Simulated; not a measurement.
# Nb3Mn2Ge3, a composed functional: a self-consistent calculation at fixed positions

Program: an electronic-structure code (development build), plane waves with its own PAW datasets. The cell is a crystal's, with a point defect. It was generated, and needn't be a real material.

## Input

Lengths are in Å, energies in eV and positions fractional. Keys for the starting density, mixing and convergence are left out.

```yaml
crystal:
  lattice:
    - [6.564223, 0.001272, -0.001012]
    - [-3.281009, 5.683621, 0.000548]
    - [-0.000562, 2.7e-05, 3.643435]
  atoms:
    - { symbol: Nb, position: [0.579992, 0.975462, 0.529009] }
    - { symbol: Nb, position: [0.417423, 0.414386, 0.500984] }
    - { symbol: Nb, position: [0.962611, 0.520042, 0.532732] }
    - { symbol: Mn, position: [0.238379, 0.969754, 0.935061] }
    - { symbol: Mn, position: [0.970984, 0.266396, 0.055141] }
    - { symbol: Ge, position: [0.373372, 0.682482, 0.921682] }
    - { symbol: Ge, position: [0.644698, 0.317994, 0.939597] }
    - { symbol: Ge, position: [0.040223, 0.014433, 0.523567] }
kpoints:
  mp_grid: { grid: [3, 3, 5], shift: [0.0, 0.0, 0.0] }
magnetization:
  spin_polarized: false
scf:
  occupations: { method: fermi_dirac }
  lower_state_search: "off"
hamiltonian:
  pseudopotentials: { kind: paw }
  xc: { exchange: r2scan, correlation: pbe }
basis:
  ecutwfc: 500
```

## Result

- Free energy: -34399.9904 eV per cell, -4299.9988 eV per atom (its zero depends on the PAW datasets)
- Energy extrapolated to zero smearing: -34399.8611 eV per cell
- Valence electrons: 111
- k-points at the start of the run: 23
- Spin: not polarised

Electrons near each atom are the smooth valence density's integral over a sphere (radii in Å: Nb 1.40, Mn 1.40, Ge 1.40). The spheres may overlap, only waves up to 11 Å⁻¹ are summed, and the values aren't ionic charges.

| Atom | Electrons |
|---|---|
| Nb 1 | 11.43 |
| Nb 2 | 11.34 |
| Nb 3 | 11.42 |
| Mn 4 | 14.94 |
| Mn 5 | 14.82 |
| Ge 6 | 13.64 |
| Ge 7 | 13.70 |
| Ge 8 | 13.40 |

Long-wave Fourier components of the smooth valence density, as its integral over the cell times exp(-iG·r), in electrons:

| h k l | d, Å | Re | Im |
|---|---|---|---|
| 1 0 0 | 5.686 | 1.67 | -10.7 |
| 0 1 0 | 5.684 | 4.74 | -14.4 |
| 1 -1 0 | 5.684 | -11.0 | 0.66 |
| 0 0 1 | 3.643 | 6.25 | 14.7 |
| 1 1 0 | 3.282 | 22.0 | -18.1 |
| 2 -1 0 | 3.282 | 3.04 | -10.5 |
| 1 -2 0 | 3.281 | 12.3 | -3.86 |
| 1 0 -1 | 3.068 | -10.1 | 1.41 |
| 1 -1 -1 | 3.068 | -22.7 | 3.53 |
| 0 1 1 | 3.067 | -8.17 | -3.49 |
| 0 1 -1 | 3.067 | 2.97 | -8.21 |
| 1 0 1 | 3.067 | -0.43 | -12.9 |
| 1 -1 1 | 3.067 | -9.48 | -3.94 |
| 2 0 0 | 2.843 | 17.3 | 0.99 |

This state isn't known to be the ground state.
